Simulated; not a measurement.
# Cr2Au2P2, PBE: a self-consistent calculation at fixed positions

Program: an electronic-structure code (development build), plane waves with its own PAW datasets. The cell is a known structure type with other elements put in, at an estimated volume. It was generated, and needn't be a real material.

## Input

Lengths are in Å, energies in eV and positions fractional. Keys for the starting density, mixing and convergence are left out.

```yaml
crystal:
  lattice:
    - [3.862388, 0.0, 0.0]
    - [0.0, 3.862388, 0.0]
    - [0.0, 0.0, 6.302672]
  atoms:
    - { symbol: Cr, position: [0.0, 0.0, 0.0] }
    - { symbol: Cr, position: [0.5, 0.5, 0.0] }
    - { symbol: Au, position: [0.5, 0.0, 0.76] }
    - { symbol: Au, position: [0.0, 0.5, 0.24] }
    - { symbol: P, position: [0.5, 0.0, 0.24] }
    - { symbol: P, position: [0.0, 0.5, 0.76] }
kpoints:
  mp_grid: { grid: [5, 5, 3], shift: [0.5, 0.5, 0.5] }
magnetization:
  spin_polarized: false
scf:
  occupations: { method: fermi_dirac, width: 0.055 }
  lower_state_search: "off"
hamiltonian:
  pseudopotentials: { kind: paw }
  xc: pbe
basis:
  ecutwfc: 420
```

## Result

- Free energy: -34563.3346 eV per cell, -5760.5558 eV per atom (its zero depends on the PAW datasets)
- Energy extrapolated to zero smearing: -34563.3029 eV per cell
- Valence electrons: 76
- k-points at the start of the run: 12
- Spin: not polarised

Electrons near each atom are the smooth valence density's integral over a sphere (radii in Å: Cr 1.40, Au 1.40, P 1.39). The spheres may overlap, only waves up to 11 Å⁻¹ are summed, and the values aren't ionic charges.

| Atom | Electrons |
|---|---|
| Cr 1 | 14.21 |
| Cr 2 | 14.21 |
| Au 3 | 18.15 |
| Au 4 | 18.15 |
| P 5 | 4.71 |
| P 6 | 4.71 |

Long-wave Fourier components of the smooth valence density, as its integral over the cell times exp(-iG·r), in electrons:

| h k l | d, Å | Re | Im |
|---|---|---|---|
| 0 0 1 | 6.303 | 27.9 | 0.00 |
| 0 1 1 | 3.293 | 0.00 | 20.9 |
| 0 1 -1 | 3.293 | 0.00 | -20.9 |
| 1 0 1 | 3.293 | 0.00 | -20.9 |
| 1 0 -1 | 3.293 | 0.00 | 20.9 |
| 0 0 2 | 3.151 | -8.48 | 0.00 |
| 1 1 0 | 2.731 | -6.54 | 0.00 |
| 1 -1 0 | 2.731 | -6.54 | 0.00 |
| 1 1 1 | 2.506 | 15.0 | 0.00 |
| 1 1 -1 | 2.506 | 15.0 | 0.00 |
| 1 -1 1 | 2.506 | 15.0 | 0.00 |
| 1 -1 -1 | 2.506 | 15.0 | 0.00 |
| 0 1 2 | 2.442 | 0.00 | 2.25 |
| 0 1 -2 | 2.442 | 0.00 | -2.25 |

This state isn't known to be the ground state.
